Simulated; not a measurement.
# K4AuCl2, Hartree-Fock: a self-consistent calculation at fixed positions

Program: an electronic-structure code (development build), plane waves with its own PAW datasets. The cell is a known structure type with other elements put in, at an estimated volume. It was generated, and needn't be a real material.

## Input

Lengths are in Å, energies in eV and positions fractional. Keys for the starting density, mixing and convergence are left out.

```yaml
crystal:
  lattice:
    - [0.0, 5.123722, 0.0]
    - [5.123722, 0.0, 0.0]
    - [2.561861, 2.561861, -8.229326]
  atoms:
    - { symbol: K, position: [0.5, 0.0, 0.0] }
    - { symbol: K, position: [0.0, 0.5, 0.0] }
    - { symbol: K, position: [0.1553, 0.1553, 0.6894] }
    - { symbol: K, position: [0.8447, 0.8447, 0.3106] }
    - { symbol: Au, position: [0.0, 0.0, 0.0] }
    - { symbol: Cl, position: [0.3539, 0.3539, 0.2922] }
    - { symbol: Cl, position: [0.6461, 0.6461, 0.7078] }
kpoints:
  mp_grid: { grid: [2, 2, 1], shift: [0, 0, 0] }
magnetization:
  spin_polarized: false
scf:
  occupations: { method: gaussian, width: 0.0722 }
hamiltonian:
  pseudopotentials: { kind: paw }
  xc: hf
basis:
  ecutwfc: 420
```

## Result

The hybrid ran on the mesh above. Its free energy and density were then corrected to a 4×4×3 mesh, by adding the change that a PBE run showed between the two meshes.

- Free energy: -21236.0467 eV per cell, -3033.7210 eV per atom (its zero depends on the PAW datasets)
- Valence electrons: 69
- k-points at the start of the run: 3
- Spin: not polarised

Electrons near each atom are the smooth valence density's integral over a sphere (radii in Å: K 1.40, Au 1.40, Cl 1.28). The spheres may overlap, only waves up to 11 Å⁻¹ are summed, and the values aren't ionic charges.

| Atom | Electrons |
|---|---|
| K 1 | 8.08 |
| K 2 | 8.08 |
| K 3 | 7.93 |
| K 4 | 7.93 |
| Au 5 | 18.38 |
| Cl 6 | 6.22 |
| Cl 7 | 6.22 |

Long-wave Fourier components of the smooth valence density, as its integral over the cell times exp(-iG·r), in electrons:

| h k l | d, Å | Re | Im |
|---|---|---|---|
| 0 0 1 | 8.229 | 24.5 | 0.00 |
| 0 1 0 | 4.892 | 16.8 | 0.00 |
| 0 1 1 | 4.892 | 16.8 | 0.00 |
| 1 0 0 | 4.892 | 16.8 | 0.00 |
| 1 0 1 | 4.892 | 16.8 | 0.00 |
| 0 0 2 | 4.115 | 9.70 | 0.00 |
| 0 1 2 | 3.745 | 11.1 | 0.00 |
| 0 1 -1 | 3.745 | 11.0 | 0.00 |
| 1 0 2 | 3.745 | 11.1 | 0.00 |
| 1 0 -1 | 3.745 | 11.0 | 0.00 |
| 1 1 1 | 3.623 | 22.9 | 0.00 |
| 1 -1 0 | 3.623 | 22.6 | 0.00 |
| 1 1 0 | 3.316 | -4.06 | 0.00 |
| 1 1 2 | 3.316 | -4.06 | 0.00 |

A later search on this cell and these settings reached a lower state, so the state above isn't the ground state.
